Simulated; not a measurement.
# S4SbInAu3O4Ga2, r2SCAN: a self-consistent calculation at fixed positions

Program: an electronic-structure code (development build), plane waves with its own PAW datasets. The cell is a stack of two films. It was generated, and needn't be a real material.

## Input

Lengths are in Å, energies in eV and positions fractional. Keys for the starting density, mixing and convergence are left out.

```yaml
crystal:
  lattice:
    - [3.490254, 0.03049, -0.039677]
    - [0.110405, 12.311398, -0.228841]
    - [-0.076018, -0.121079, 6.92001]
  atoms:
    - { symbol: S, position: [0.175221, 0.131399, 0.100076] }
    - { symbol: S, position: [0.677121, 0.89733, 0.303775] }
    - { symbol: Sb, position: [0.681235, 0.080621, 0.296205] }
    - { symbol: In, position: [0.684754, 0.592498, 0.295668] }
    - { symbol: Au, position: [0.163943, 0.32454, 0.088037] }
    - { symbol: S, position: [0.173667, 0.707354, 0.485627] }
    - { symbol: S, position: [0.680277, 0.406412, 0.28795] }
    - { symbol: O, position: [0.32603, 0.575551, 0.777775] }
    - { symbol: O, position: [0.821206, 0.075282, 0.892649] }
    - { symbol: O, position: [0.313799, 0.917882, 0.765941] }
    - { symbol: O, position: [0.8275, 0.415875, 0.890006] }
    - { symbol: Ga, position: [0.79503, 0.500493, 0.659851] }
    - { symbol: Ga, position: [0.853122, 0.995031, 0.665631] }
    - { symbol: Au, position: [0.322086, 0.743598, 0.767056] }
    - { symbol: Au, position: [0.79385, 0.246706, 0.894663] }
kpoints:
  mp_grid: { grid: [5, 2, 3], shift: [0.0, 0.0, 0.5] }
magnetization:
  spin_polarized: false
scf:
  occupations: { method: fermi_dirac }
  lower_state_search: "off"
hamiltonian:
  pseudopotentials: { kind: paw }
  xc: r2scan
total_charge: -1
basis:
  ecutwfc: 500
```

## Result

- Free energy: -65055.4838 eV per cell, -4337.0323 eV per atom (its zero depends on the PAW datasets)
- Energy extrapolated to zero smearing: -65055.4268 eV per cell
- Valence electrons: 160
- k-points at the start of the run: 16
- Spin: not polarised

Electrons near each atom are the smooth valence density's integral over a sphere (radii in Å: S 1.32, Sb 1.40, In 1.40, Au 1.40, O 0.95, Ga 1.40). The spheres may overlap, only waves up to 11 Å⁻¹ are summed, and the values aren't ionic charges.

| Atom | Electrons |
|---|---|
| S 1 | 5.90 |
| S 2 | 5.34 |
| Sb 3 | 13.48 |
| In 4 | 11.59 |
| Au 5 | 18.83 |
| S 6 | 5.78 |
| S 7 | 5.53 |
| O 8 | 5.61 |
| O 9 | 5.72 |
| O 10 | 5.59 |
| O 11 | 5.66 |
| Ga 12 | 12.08 |
| Ga 13 | 12.29 |
| Au 14 | 18.15 |
| Au 15 | 18.73 |

Long-wave Fourier components of the smooth valence density, as its integral over the cell times exp(-iG·r), in electrons:

| h k l | d, Å | Re | Im |
|---|---|---|---|
| 0 1 0 | 12.304 | -4.26 | -14.5 |
| 0 0 1 | 6.915 | 17.1 | 20.3 |
| 0 2 0 | 6.152 | 2.06 | -6.28 |
| 0 1 -1 | 6.123 | 14.9 | -35.8 |
| 0 1 1 | 5.938 | -20.8 | -35.1 |
| 0 2 -1 | 4.680 | -21.5 | 15.2 |
| 0 2 1 | 4.517 | -33.2 | 7.80 |
| 0 3 0 | 4.101 | 16.5 | -3.01 |
| 0 3 -1 | 3.584 | 8.03 | 11.0 |
| 1 0 0 | 3.489 | 5.98 | 23.2 |
| 0 3 1 | 3.474 | 5.37 | -0.64 |
| 0 0 2 | 3.458 | -36.0 | 9.91 |
| 1 1 0 | 3.372 | 22.9 | -13.9 |
| 0 1 -2 | 3.360 | -3.78 | -27.8 |

This state isn't known to be the ground state.
